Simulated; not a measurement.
# F6Pb, r2SCAN: a self-consistent calculation at fixed positions

Program: an electronic-structure code (development build), plane waves with its own PAW datasets. The system is an isolated atom, molecule or cluster in a periodic box.

## Input

Lengths are in Å, energies in eV and positions fractional. Keys for the starting density, mixing and convergence are left out.

```yaml
crystal:
  lattice:
    - [11.624166, 0.0, 0.0]
    - [0.0, 10.722617, 0.0]
    - [0.0, 0.0, 10.945904]
  atoms:
    - { symbol: F, position: [0.348840925, 0.537192731, 0.515802177] }
    - { symbol: F, position: [0.549791888, 0.621828836, 0.615792681] }
    - { symbol: F, position: [0.481185381, 0.38959489, 0.629543181] }
    - { symbol: F, position: [0.521926564, 0.602786727, 0.370456819] }
    - { symbol: F, position: [0.457639128, 0.378171164, 0.393642249] }
    - { symbol: F, position: [0.651159075, 0.452221952, 0.489730958] }
    - { symbol: Pb, position: [0.503851552, 0.49548853, 0.502936378] }
kpoints:
  mp_grid: { grid: [1, 1, 1], shift: [0.0, 0.0, 0.0] }
magnetization:
  spin_polarized: false
scf:
  occupations: { method: gaussian, width: 0.0857 }
  lower_state_search: "off"
hamiltonian:
  pseudopotentials: { kind: paw }
  xc: r2scan
basis:
  ecutwfc: 500
```

## Result

- Free energy: -16766.0227 eV per cell, -2395.1461 eV per atom (its zero depends on the PAW datasets)
- Energy extrapolated to zero smearing: -16765.9745 eV per cell
- Valence electrons: 56
- k-points at the start of the run: 1
- Spin: not polarised

Electrons near each atom are the smooth valence density's integral over a sphere (radii in Å: F 0.96, Pb 1.40). The spheres may overlap, only waves up to 11 Å⁻¹ are summed, and the values aren't ionic charges.

| Atom | Electrons |
|---|---|
| F 1 | 6.70 |
| F 2 | 6.67 |
| F 3 | 6.75 |
| F 4 | 6.70 |
| F 5 | 6.75 |
| F 6 | 6.77 |
| Pb 7 | 14.04 |

Long-wave Fourier components of the smooth valence density, as its integral over the cell times exp(-iG·r), in electrons:

| h k l | d, Å | Re | Im |
|---|---|---|---|
| 1 0 0 | 11.624 | -48.0 | 0.74 |
| 0 0 1 | 10.946 | -46.7 | 0.79 |
| 0 1 0 | 10.723 | -46.9 | -1.04 |
| 1 0 1 | 7.969 | 38.9 | -1.16 |
| 1 0 -1 | 7.969 | 39.6 | 0.06 |
| 1 1 0 | 7.881 | 38.8 | 0.37 |
| 1 -1 0 | 7.881 | 40.5 | -1.44 |
| 0 1 1 | 7.660 | 39.6 | 0.59 |
| 0 1 -1 | 7.660 | 40.0 | 1.65 |
| 1 1 1 | 6.396 | -33.3 | -0.33 |
| 1 1 -1 | 6.396 | -33.0 | -0.81 |
| 1 -1 1 | 6.396 | -32.9 | 1.86 |
| 1 -1 -1 | 6.396 | -33.0 | 0.83 |
| 2 0 0 | 5.812 | 30.5 | -1.29 |

This state isn't known to be the ground state.
